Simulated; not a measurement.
# Ge4Te4, PBE: a self-consistent calculation at fixed positions

Program: an electronic-structure code (development build), plane waves with its own PAW datasets. The cell is strained, with displaced atoms. It was generated, and needn't be a real material.

## Input

Lengths are in Å, energies in eV and positions fractional. Keys for the starting density, mixing and convergence are left out.

```yaml
crystal:
  lattice:
    - [7.387025, 0.061656, 0.005829]
    - [0.032839, 3.916513, 0.024958]
    - [0.004507, 0.036232, 5.626096]
  atoms:
    - { symbol: Ge, position: [0.089614, 0.20394, 0.804018] }
    - { symbol: Ge, position: [0.426119, 0.743476, 0.340098] }
    - { symbol: Ge, position: [0.561149, 0.215239, 0.644546] }
    - { symbol: Ge, position: [0.923443, 0.714044, 0.174092] }
    - { symbol: Te, position: [0.195002, 0.273241, 0.365706] }
    - { symbol: Te, position: [0.328958, 0.786005, 0.870941] }
    - { symbol: Te, position: [0.663236, 0.254852, 0.142861] }
    - { symbol: Te, position: [0.834067, 0.736063, 0.632332] }
kpoints:
  mp_grid: { grid: [3, 5, 3], shift: [0.0, 0.5, 0.0] }
magnetization:
  spin_polarized: false
scf:
  occupations: { method: fermi_dirac }
  lower_state_search: "off"
hamiltonian:
  pseudopotentials: { kind: paw }
  xc: pbe
basis:
  ecutwfc: 420
```

## Result

- Free energy: -45096.4928 eV per cell, -5637.0616 eV per atom (its zero depends on the PAW datasets)
- Energy extrapolated to zero smearing: -45096.4738 eV per cell
- Valence electrons: 120
- k-points at the start of the run: 23
- Spin: not polarised

Electrons near each atom are the smooth valence density's integral over a sphere (radii in Å: Ge 1.40, Te 1.40). The spheres may overlap, only waves up to 11 Å⁻¹ are summed, and the values aren't ionic charges.

| Atom | Electrons |
|---|---|
| Ge 1 | 13.10 |
| Ge 2 | 13.12 |
| Ge 3 | 12.92 |
| Ge 4 | 12.92 |
| Te 5 | 14.38 |
| Te 6 | 14.35 |
| Te 7 | 14.22 |
| Te 8 | 14.21 |

Long-wave Fourier components of the smooth valence density, as the integral over the cell of the density times exp(-iG·r), in electrons:

| h k l | d, Å | Re | Im |
|---|---|---|---|
| 1 0 0 | 7.386 | -3.33 | -3.30 |
| 0 0 1 | 5.626 | -4.75 | -0.86 |
| 1 0 1 | 4.479 | 7.55 | 2.75 |
| 1 0 -1 | 4.472 | 2.84 | -2.47 |
| 0 1 0 | 3.916 | 2.14 | 0.21 |
| 2 0 0 | 3.693 | -0.08 | 2.26 |
| 1 1 0 | 3.484 | -5.59 | -0.33 |
| 1 -1 0 | 3.436 | -0.80 | -6.27 |
| 0 1 1 | 3.233 | 6.07 | 11.3 |
| 0 1 -1 | 3.195 | -2.75 | -6.72 |
| 2 0 1 | 3.089 | 2.39 | 0.66 |
| 2 0 -1 | 3.085 | -5.94 | -1.94 |
| 1 1 1 | 2.978 | 18.9 | -4.17 |
| 1 -1 -1 | 2.946 | -13.5 | -5.50 |

This state isn't known to be the ground state.
